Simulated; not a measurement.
# Y3Pt6, a composed functional: a self-consistent calculation at fixed positions

Program: an electronic-structure code (development build), plane waves with its own PAW datasets. The system is an isolated atom, molecule or cluster in a periodic box.

## Input

Lengths are in Å, energies in eV and positions fractional. Keys for the starting density, mixing and convergence are left out.

```yaml
crystal:
  lattice:
    - [15.17421, 0.0, 0.0]
    - [0.0, 14.709624, 0.0]
    - [0.0, 0.0, 14.896331]
  atoms:
    - { symbol: "Y", position: [0.529516314, 0.505777806, 0.546528717] }
    - { symbol: Pt, position: [0.690734163, 0.620207498, 0.582362154] }
    - { symbol: Pt, position: [0.449684241, 0.390751143, 0.684965065] }
    - { symbol: Pt, position: [0.603669513, 0.319033632, 0.608592556] }
    - { symbol: Pt, position: [0.538460426, 0.675049962, 0.660365208] }
    - { symbol: Pt, position: [0.616450182, 0.617407861, 0.416566557] }
    - { symbol: Pt, position: [0.463404222, 0.680966368, 0.489507193] }
    - { symbol: "Y", position: [0.309265837, 0.571601281, 0.466580897] }
    - { symbol: "Y", position: [0.599090956, 0.452130798, 0.315034935] }
kpoints:
  mp_grid: { grid: [1, 1, 1], shift: [0.0, 0.0, 0.0] }
magnetization:
  spin_polarized: false
scf:
  occupations: { method: fermi_dirac, width: 0.0402 }
  lower_state_search: "off"
hamiltonian:
  pseudopotentials: { kind: paw }
  xc: { exchange: r2scan, correlation: pbesol }
basis:
  ecutwfc: 500
```

## Result

- Free energy: -86883.1414 eV per cell, -9653.6824 eV per atom (its zero depends on the PAW datasets)
- Energy extrapolated to zero smearing: -86883.0873 eV per cell
- Valence electrons: 141
- k-points at the start of the run: 1
- Spin: not polarised

Electrons near each atom are the smooth valence density's integral over a sphere (radii in Å: Y 1.40, Pt 1.40). The spheres may overlap, only waves up to 11 Å⁻¹ are summed, and the values aren't ionic charges.

| Atom | Electrons |
|---|---|
| Y 1 | 8.74 |
| Pt 2 | 16.75 |
| Pt 3 | 16.71 |
| Pt 4 | 16.68 |
| Pt 5 | 16.73 |
| Pt 6 | 16.85 |
| Pt 7 | 16.82 |
| Y 8 | 8.62 |
| Y 9 | 8.62 |

Long-wave Fourier components of the smooth valence density, as its integral over the cell times exp(-iG·r), in electrons:

| h k l | d, Å | Re | Im |
|---|---|---|---|
| 1 0 0 | 15.174 | -108 | 32.1 |
| 0 0 1 | 14.896 | -103 | 32.6 |
| 0 1 0 | 14.710 | -92.0 | 30.4 |
| 1 0 1 | 10.630 | 71.4 | -51.7 |
| 1 0 -1 | 10.630 | 81.1 | 4.98 |
| 1 1 0 | 10.562 | 61.0 | -39.8 |
| 1 -1 0 | 10.562 | 75.7 | -0.09 |
| 0 1 1 | 10.467 | 72.9 | -46.3 |
| 0 1 -1 | 10.467 | 60.3 | -15.7 |
| 1 1 1 | 8.616 | -50.0 | 45.0 |
| 1 1 -1 | 8.616 | -36.7 | 26.0 |
| 1 -1 1 | 8.616 | -46.1 | 11.4 |
| 1 -1 -1 | 8.616 | -57.4 | -24.6 |
| 2 0 0 | 7.587 | 42.3 | -40.0 |

This state isn't known to be the ground state.
